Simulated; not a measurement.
# Ba2Fe2Sn2Se8, PBEsol +U: a self-consistent calculation at fixed positions

Program: an electronic-structure code (development build), plane waves with its own PAW datasets. The cell is a known structure type with other elements put in, at an estimated volume. It was generated, and needn't be a real material.

## Input

Lengths are in Å, energies in eV and positions fractional. Keys for the starting density, mixing and convergence are left out.

```yaml
crystal:
  lattice:
    - [-11.140085, 0.0, 0.0]
    - [0.0, -5.460176, 3.308224]
    - [0.0, 5.460176, 3.308224]
  atoms:
    - { symbol: Ba, position: [0.0, 0.99968, 0.99968] }
    - { symbol: Ba, position: [0.5, 0.99968, 0.99968] }
    - { symbol: Fe, position: [0.75, 0.60214, 0.26426] }
    - { symbol: Fe, position: [0.25, 0.26426, 0.60214] }
    - { symbol: Sn, position: [0.75, 0.26324, 0.69656] }
    - { symbol: Sn, position: [0.25, 0.69656, 0.26324] }
    - { symbol: Se, position: [0.41699, 0.92513, 0.46627] }
    - { symbol: Se, position: [0.58301, 0.46627, 0.92513] }
    - { symbol: Se, position: [0.08301, 0.92513, 0.46627] }
    - { symbol: Se, position: [0.91699, 0.46627, 0.92513] }
    - { symbol: Se, position: [0.75, 0.89248, 0.69392] }
    - { symbol: Se, position: [0.25, 0.69392, 0.89248] }
    - { symbol: Se, position: [0.75, 0.18434, 0.30746] }
    - { symbol: Se, position: [0.25, 0.30746, 0.18434] }
kpoints:
  mp_grid: { grid: [2, 3, 3], shift: [0.5, 0.0, 0.0] }
magnetization:
  spin_polarized: false
scf:
  occupations: { method: fermi_dirac, width: 0.0393 }
  lower_state_search: "off"
hamiltonian:
  pseudopotentials: { kind: paw }
  xc: pbesol
  hubbard:
    projectors: all-electron-ortho-atomic
    sites: [{ species: Fe, l: d, u_eff: 2.88 }]
total_charge: 2
basis:
  ecutwfc: 420
```

## Result

- Free energy: -75929.9377 eV per cell, -5423.5670 eV per atom (its zero depends on the PAW datasets)
- Energy extrapolated to zero smearing: -75929.9005 eV per cell
- Valence electrons: 206
- k-points at the start of the run: 4
- Spin: not polarised

Electrons near each atom are the smooth valence density's integral over a sphere (radii in Å: Ba 1.40, Fe 1.40, Sn 1.40, Se 1.40). The spheres may overlap, only waves up to 11 Å⁻¹ are summed, and the values aren't ionic charges.

| Atom | Electrons |
|---|---|
| Ba 1 | 7.30 |
| Ba 2 | 7.30 |
| Fe 3 | 14.99 |
| Fe 4 | 14.99 |
| Sn 5 | 12.76 |
| Sn 6 | 12.76 |
| Se 7 | 15.03 |
| Se 8 | 15.03 |
| Se 9 | 15.03 |
| Se 10 | 15.03 |
| Se 11 | 15.08 |
| Se 12 | 15.08 |
| Se 13 | 15.07 |
| Se 14 | 15.07 |

Eigenvalues of the Hubbard occupation matrices (for one spin):

- Fe 3 3d: 0.23 0.34 0.78 0.98 0.99
- Fe 4 3d: 0.23 0.34 0.78 0.98 0.99

Long-wave Fourier components of the smooth valence density, as its integral over the cell times exp(-iG·r), in electrons:

| h k l | d, Å | Re | Im |
|---|---|---|---|
| 0 0 1 | 5.659 | 0.92 | -3.48 |
| 0 1 0 | 5.659 | 0.92 | -3.48 |
| 2 0 0 | 5.570 | -65.6 | 0.00 |
| 0 1 -1 | 5.460 | -47.3 | 0.00 |
| 1 0 1 | 5.045 | -12.5 | 6.98 |
| 1 0 -1 | 5.045 | 12.5 | 6.98 |
| 1 1 0 | 5.045 | 12.5 | -6.98 |
| 1 -1 0 | 5.045 | -12.5 | -6.98 |
| 1 1 -1 | 4.903 | 14.4 | 0.00 |
| 1 -1 1 | 4.903 | -14.4 | 0.00 |
| 2 0 1 | 3.970 | 18.6 | 12.4 |
| 2 0 -1 | 3.970 | 18.6 | -12.4 |
| 2 1 0 | 3.970 | 18.6 | 12.4 |
| 2 -1 0 | 3.970 | 18.6 | -12.4 |

This state isn't known to be the ground state.
